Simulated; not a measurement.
# VNi3, r2SCAN: a self-consistent calculation at fixed positions

Program: an electronic-structure code (development build), plane waves with its own PAW datasets. The cell is a known structure type with other elements put in, at an estimated volume. It was generated, and needn't be a real material.

## Input

Lengths are in Å, energies in eV and positions fractional. Keys for the starting density, mixing and convergence are left out.

```yaml
crystal:
  lattice:
    - [3.574232, 0.0, 0.0]
    - [0.0, 3.574232, 0.0]
    - [0.0, 0.0, 3.574232]
  atoms:
    - { symbol: V, position: [0.0, 0.0, 0.0] }
    - { symbol: Ni, position: [0.0, 0.5, 0.5] }
    - { symbol: Ni, position: [0.5, 0.0, 0.5] }
    - { symbol: Ni, position: [0.5, 0.5, 0.0] }
kpoints:
  mp_grid: { grid: [5, 5, 5], shift: [0.5, 0.5, 0.5] }
magnetization:
  spin_polarized: false
scf:
  occupations: { method: methfessel_paxton, width: 0.1207 }
  lower_state_search: "off"
hamiltonian:
  pseudopotentials: { kind: paw }
  xc: r2scan
basis:
  ecutwfc: 500
```

## Result

- Free energy: -20453.3450 eV per cell, -5113.3363 eV per atom (its zero depends on the PAW datasets)
- Energy extrapolated to zero smearing: -20453.3441 eV per cell
- Valence electrons: 67
- k-points at the start of the run: 10
- Spin: not polarised

Electrons near each atom are the smooth valence density's integral over a sphere (radii in Å: V 1.40, Ni 1.38). The spheres may overlap, only waves up to 11 Å⁻¹ are summed, and the values aren't ionic charges.

| Atom | Electrons |
|---|---|
| V 1 | 12.44 |
| Ni 2 | 18.01 |
| Ni 3 | 18.01 |
| Ni 4 | 18.01 |

Long-wave Fourier components of the smooth valence density, as the integral over the cell of the density times exp(-iG·r), in electrons:

| h k l | d, Å | Re | Im |
|---|---|---|---|
| 0 0 1 | 3.574 | -5.38 | 0.00 |
| 0 1 0 | 3.574 | -5.38 | 0.00 |
| 1 0 0 | 3.574 | -5.38 | 0.00 |
| 0 1 1 | 2.527 | -5.20 | 0.00 |
| 0 1 -1 | 2.527 | -5.20 | 0.00 |
| 1 0 1 | 2.527 | -5.20 | 0.00 |
| 1 0 -1 | 2.527 | -5.20 | 0.00 |
| 1 1 0 | 2.527 | -5.20 | 0.00 |
| 1 -1 0 | 2.527 | -5.20 | 0.00 |
| 1 1 1 | 2.064 | 38.0 | 0.00 |
| 1 1 -1 | 2.064 | 38.0 | 0.00 |
| 1 -1 1 | 2.064 | 38.0 | 0.00 |
| 1 -1 -1 | 2.064 | 38.0 | 0.00 |
| 0 0 2 | 1.787 | 33.2 | 0.00 |

This state isn't known to be the ground state. Spin polarisation was switched off, and a magnetic state may lie much lower.
